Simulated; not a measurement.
# As2Li2O6, r2SCAN: a self-consistent calculation at fixed positions

Program: an electronic-structure code (development build), plane waves with its own PAW datasets. The cell matches entry 1529820 of the Crystallography Open Database, at 0.976 times its volume per atom.

## Input

Lengths are in Å, energies in eV and positions fractional. Keys for the starting density, mixing and convergence are left out.

```yaml
crystal:
  lattice:
    - [2.384867, 4.13071, 0.0]
    - [-2.384867, 4.13071, 0.0]
    - [0.0, -2.753807, 4.698971]
  atoms:
    - { symbol: As, position: [0.3386, 0.3386, 0.0158] }
    - { symbol: As, position: [0.6614, 0.6614, 0.9842] }
    - { symbol: Li, position: [0.139, 0.139, 0.417] }
    - { symbol: Li, position: [0.861, 0.861, 0.583] }
    - { symbol: O, position: [0.2987, 0.5477, 0.7821] }
    - { symbol: O, position: [0.9357, 0.2987, 0.7821] }
    - { symbol: O, position: [0.5477, 0.9357, 0.7821] }
    - { symbol: O, position: [0.7013, 0.4523, 0.2179] }
    - { symbol: O, position: [0.0643, 0.7013, 0.2179] }
    - { symbol: O, position: [0.4523, 0.0643, 0.2179] }
kpoints:
  mp_grid: { grid: [5, 5, 4], shift: [0.5, 0.5, 0.0] }
magnetization:
  spin_polarized: false
scf:
  occupations: { method: cold, width: 0.1138 }
  lower_state_search: "off"
hamiltonian:
  pseudopotentials: { kind: paw }
  xc: r2scan
basis:
  ecutwfc: 500
```

## Result

- Free energy: -13552.4181 eV per cell, -1355.2418 eV per atom (its zero depends on the PAW datasets)
- Energy extrapolated to zero smearing: -13552.4181 eV per cell
- Valence electrons: 72
- k-points at the start of the run: 51
- Spin: not polarised

Electrons near each atom are the smooth valence density's integral over a sphere (radii in Å: As 1.40, Li 1.40, O 0.95). The spheres may overlap, only waves up to 11 Å⁻¹ are summed, and the values aren't ionic charges.

| Atom | Electrons |
|---|---|
| As 1 | 16.54 |
| As 2 | 16.54 |
| Li 3 | 3.26 |
| Li 4 | 3.26 |
| O 5 | 5.88 |
| O 6 | 5.88 |
| O 7 | 5.88 |
| O 8 | 5.88 |
| O 9 | 5.88 |
| O 10 | 5.88 |

Long-wave Fourier components of the smooth valence density, as the integral over the cell of the density times exp(-iG·r), in electrons:

| h k l | d, Å | Re | Im |
|---|---|---|---|
| 0 0 1 | 4.699 | 26.6 | 0.00 |
| 1 1 -1 | 3.964 | -12.6 | 0.00 |
| 0 1 0 | 3.964 | -12.6 | 0.00 |
| 1 0 0 | 3.964 | -12.6 | 0.00 |
| 0 1 -1 | 3.564 | -13.4 | 0.00 |
| 1 0 -1 | 3.564 | -13.4 | 0.00 |
| 1 1 0 | 3.564 | -13.4 | 0.00 |
| 0 1 1 | 2.681 | -12.8 | 0.00 |
| 1 0 1 | 2.681 | -12.8 | 0.00 |
| 1 1 -2 | 2.681 | -12.8 | 0.00 |
| 1 2 -1 | 2.385 | 9.34 | 0.00 |
| 2 1 -1 | 2.385 | 9.34 | 0.00 |
| 1 -1 0 | 2.385 | 9.34 | 0.00 |
| 0 0 2 | 2.349 | -2.48 | 0.00 |

This state isn't known to be the ground state.
